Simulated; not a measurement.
# Se4Ga2Cd, r2SCAN with spin-orbit coupling: a self-consistent calculation at fixed positions

Program: an electronic-structure code (development build), plane waves with its own PAW datasets. The cell is strained, with displaced atoms. It was generated, and needn't be a real material.

## Input

Lengths are in Å, energies in eV and positions fractional. Keys for the starting density, mixing and convergence are left out.

```yaml
crystal:
  lattice:
    - [0.043186, 5.739751, -0.18872]
    - [5.723121, 0.043186, 0.155938]
    - [2.737479, 3.067767, -5.838101]
  atoms:
    - { symbol: Se, position: [0.385353, 0.375495, 0.74563] }
    - { symbol: Se, position: [0.624948, 0.130363, 0.26448] }
    - { symbol: Se, position: [0.858763, 0.878158, 0.737272] }
    - { symbol: Se, position: [0.120501, 0.610863, 0.25262] }
    - { symbol: Ga, position: [0.754557, 0.242925, 0.50483] }
    - { symbol: Ga, position: [0.506638, 0.508109, 0.996876] }
    - { symbol: Cd, position: [0.991341, 0.002004, 0.993563] }
kpoints:
  mp_grid: { grid: [4, 4, 3], shift: [0.0, 0.0, 0.0] }
magnetization:
  noncollinear: true
  spin_orbit: true
scf:
  occupations: { method: fermi_dirac }
hamiltonian:
  pseudopotentials: { kind: paw_fr }
  xc: r2scan
basis:
  ecutwfc: 500
```

## Result

- Free energy: -37739.6645 eV per cell, -5391.3806 eV per atom (its zero depends on the PAW datasets)
- Energy extrapolated to zero smearing: -37739.6644 eV per cell
- Valence electrons: 110
- k-points at the start of the run: 26
- Spin: spinor wavefunctions, with every site's spin moment under 0.01 μB

Electrons near each atom are the smooth valence density's integral over a sphere (radii in Å: Se 1.40, Ga 1.40, Cd 1.40). The spheres may overlap, only waves up to 11 Å⁻¹ are summed, and the values aren't ionic charges.

| Atom | Electrons |
|---|---|
| Se 1 | 15.12 |
| Se 2 | 15.11 |
| Se 3 | 15.11 |
| Se 4 | 15.10 |
| Ga 5 | 12.12 |
| Ga 6 | 11.98 |
| Cd 7 | 18.85 |

Long-wave Fourier components of the smooth valence density, as the integral over the cell of the density times exp(-iG·r), in electrons:

| h k l | d, Å | Re | Im |
|---|---|---|---|
| 0 0 1 | 5.806 | 14.5 | 1.26 |
| 1 0 1 | 5.274 | 4.29 | -12.6 |
| 0 1 0 | 5.240 | 5.53 | -12.1 |
| 0 1 1 | 5.025 | 3.60 | 13.4 |
| 1 0 0 | 5.014 | 4.84 | 14.2 |
| 1 1 1 | 4.083 | 15.6 | -1.16 |
| 1 -1 0 | 4.012 | 15.4 | 3.00 |
| 1 -1 1 | 3.435 | 33.3 | 47.9 |
| 1 1 2 | 3.352 | 34.5 | -45.2 |
| 1 1 0 | 3.328 | 32.2 | 46.2 |
| 1 0 2 | 3.307 | 6.49 | 7.96 |
| 0 1 -1 | 3.287 | 3.99 | 8.25 |
| 1 -1 -1 | 3.182 | 32.9 | -45.2 |
| 0 1 2 | 3.129 | 7.54 | -6.65 |

This state isn't known to be the ground state.
